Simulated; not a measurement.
# N2CH6, LDA: a self-consistent calculation at fixed positions

Program: an electronic-structure code (development build), plane waves with its own PAW datasets. The system is an isolated atom, molecule or cluster in a periodic box.

## Input

Lengths are in Å, energies in eV and positions fractional. Keys for the starting density, mixing and convergence are left out.

```yaml
crystal:
  lattice:
    - [11.721611, 0.0, 0.0]
    - [0.0, 12.599869, 0.0]
    - [0.0, 0.0, 12.010966]
  atoms:
    - { symbol: "N", position: [0.459226243, 0.437315344, 0.471262201], spin: 0.3333 }
    - { symbol: C, position: [0.532223628, 0.520647548, 0.518554532], spin: 0.3333 }
    - { symbol: "N", position: [0.476826424, 0.621827588, 0.50078769], spin: 0.3333 }
    - { symbol: H, position: [0.467369704, 0.457506975, 0.388050278] }
    - { symbol: H, position: [0.501912991, 0.369712957, 0.477764839] }
    - { symbol: H, position: [0.612942086, 0.517453325, 0.490189122] }
    - { symbol: H, position: [0.524748919, 0.507667156, 0.611949722] }
    - { symbol: H, position: [0.387057914, 0.624935671, 0.520668028] }
    - { symbol: H, position: [0.471058786, 0.630287043, 0.409611629] }
kpoints:
  mp_grid: { grid: [1, 1, 1], shift: [0.0, 0.0, 0.0] }
magnetization:
  spin_polarized: true
scf:
  occupations: { method: fermi_dirac, width: 0.0115 }
hamiltonian:
  pseudopotentials: { kind: paw }
  xc: lda
basis:
  ecutwfc: 420
total_charge: 1
```

## Result

- Free energy: -1077.0751 eV per cell, -119.6750 eV per atom (its zero depends on the PAW datasets)
- Energy extrapolated to zero smearing: -1077.0751 eV per cell
- Valence electrons: 19
- k-points at the start of the run: 1
- Spin: collinear
- Total spin moment of the cell: about 1.0 μB

Electrons near each atom are the smooth valence density's integral over a sphere (radii in Å: N 1.02, C 1.06, H 0.66). The spheres may overlap, only waves up to 11 Å⁻¹ are summed, and the values aren't ionic charges. The spin moments are the program's own, from other spheres that don't overlap.

| Atom | Electrons | Spin moment, μB |
|---|---|---|
| N 1 | 5.35 | 0.11 |
| C 2 | 4.86 | 0.00 |
| N 3 | 5.20 | 0.15 |
| H 4 | 0.91 | 0.00 |
| H 5 | 0.97 | 0.01 |
| H 6 | 0.97 | 0.01 |
| H 7 | 0.79 | 0.03 |
| H 8 | 0.82 | 0.00 |
| H 9 | 0.79 | 0.01 |

Long-wave Fourier components of the smooth valence density, as its integral over the cell times exp(-iG·r), in electrons:

| h k l | d, Å | Re | Im |
|---|---|---|---|
| 0 1 0 | 12.600 | -16.0 | 2.48 |
| 0 0 1 | 12.011 | -17.9 | -0.83 |
| 1 0 0 | 11.722 | -17.7 | -1.33 |
| 0 1 1 | 8.694 | 14.6 | -1.78 |
| 0 1 -1 | 8.694 | 15.5 | -3.02 |
| 1 1 0 | 8.582 | 15.1 | -1.46 |
| 1 -1 0 | 8.582 | 14.7 | 3.13 |
| 1 0 1 | 8.389 | 16.2 | 2.04 |
| 1 0 -1 | 8.389 | 17.2 | 0.47 |
| 1 1 1 | 6.983 | -13.4 | 0.94 |
| 1 1 -1 | 6.983 | -15.0 | 1.93 |
| 1 -1 1 | 6.983 | -13.7 | -3.67 |
| 1 -1 -1 | 6.983 | -13.9 | -2.33 |
| 0 2 0 | 6.300 | 8.96 | -2.74 |

This state isn't known to be the ground state.
